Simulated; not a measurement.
# Cd2Cl2O2H2, PBE: a self-consistent calculation at fixed positions

Program: an electronic-structure code (development build), plane waves with its own PAW datasets. The cell is strained, with displaced atoms. It was generated, and needn't be a real material.

## Input

Lengths are in Å, energies in eV and positions fractional. Keys for the starting density, mixing and convergence are left out.

```yaml
crystal:
  lattice:
    - [1.793404, 3.108958, 0.002725]
    - [-1.791121, 3.107639, -0.004211]
    - [0.019464, -0.002408, 10.058335]
  atoms:
    - { symbol: Cd, position: [0.360551, 0.331608, 0.00537] }
    - { symbol: Cd, position: [0.689257, 0.668222, 0.489829] }
    - { symbol: Cl, position: [0.332644, 0.33513, 0.33785] }
    - { symbol: Cl, position: [0.683737, 0.657815, 0.827442] }
    - { symbol: O, position: [0.996817, 0.996253, 0.101923] }
    - { symbol: O, position: [0.999798, 0.983315, 0.597977] }
    - { symbol: H, position: [0.010788, 0.001248, 0.00755] }
    - { symbol: H, position: [0.007663, 0.992184, 0.502954] }
kpoints:
  mp_grid: { grid: [6, 6, 2], shift: [0.5, 0.5, 0.5] }
magnetization:
  spin_polarized: false
scf:
  occupations: { method: gaussian, width: 0.0657 }
  lower_state_search: "off"
hamiltonian:
  pseudopotentials: { kind: paw }
  xc: pbe
basis:
  ecutwfc: 420
```

## Result

- Free energy: -19834.8084 eV per cell, -2479.3510 eV per atom (its zero depends on the PAW datasets)
- Energy extrapolated to zero smearing: -19834.8084 eV per cell
- Valence electrons: 68
- k-points at the start of the run: 36
- Spin: not polarised

Electrons near each atom are the smooth valence density's integral over a sphere (radii in Å: Cd 1.40, Cl 1.28, O 0.95, H 0.66). The spheres may overlap, only waves up to 11 Å⁻¹ are summed, and the values aren't ionic charges.

| Atom | Electrons |
|---|---|
| Cd 1 | 18.73 |
| Cd 2 | 18.80 |
| Cl 3 | 6.27 |
| Cl 4 | 6.18 |
| O 5 | 5.81 |
| O 6 | 5.78 |
| H 7 | 1.17 |
| H 8 | 1.16 |

Long-wave Fourier components of the smooth valence density, as its integral over the cell times exp(-iG·r), in electrons:

| h k l | d, Å | Re | Im |
|---|---|---|---|
| 0 0 1 | 10.058 | -0.43 | -1.75 |
| 0 0 2 | 5.029 | 33.0 | -0.05 |
| 0 0 3 | 3.353 | -0.19 | -4.91 |
| 1 1 0 | 3.108 | -7.05 | 2.88 |
| 1 0 0 | 3.106 | -6.95 | 2.38 |
| 0 1 0 | 3.104 | -7.13 | 0.50 |
| 1 0 1 | 2.971 | -8.21 | -18.8 |
| 1 1 -1 | 2.970 | -1.13 | 19.2 |
| 1 1 1 | 2.969 | 8.21 | 20.0 |
| 0 1 -1 | 2.969 | 4.89 | -21.0 |
| 1 0 -1 | 2.965 | 1.40 | -20.2 |
| 0 1 1 | 2.963 | -4.89 | -20.2 |
| 1 0 2 | 2.647 | -9.59 | -8.65 |
| 0 1 -2 | 2.646 | -5.61 | 10.7 |

This state isn't known to be the ground state.
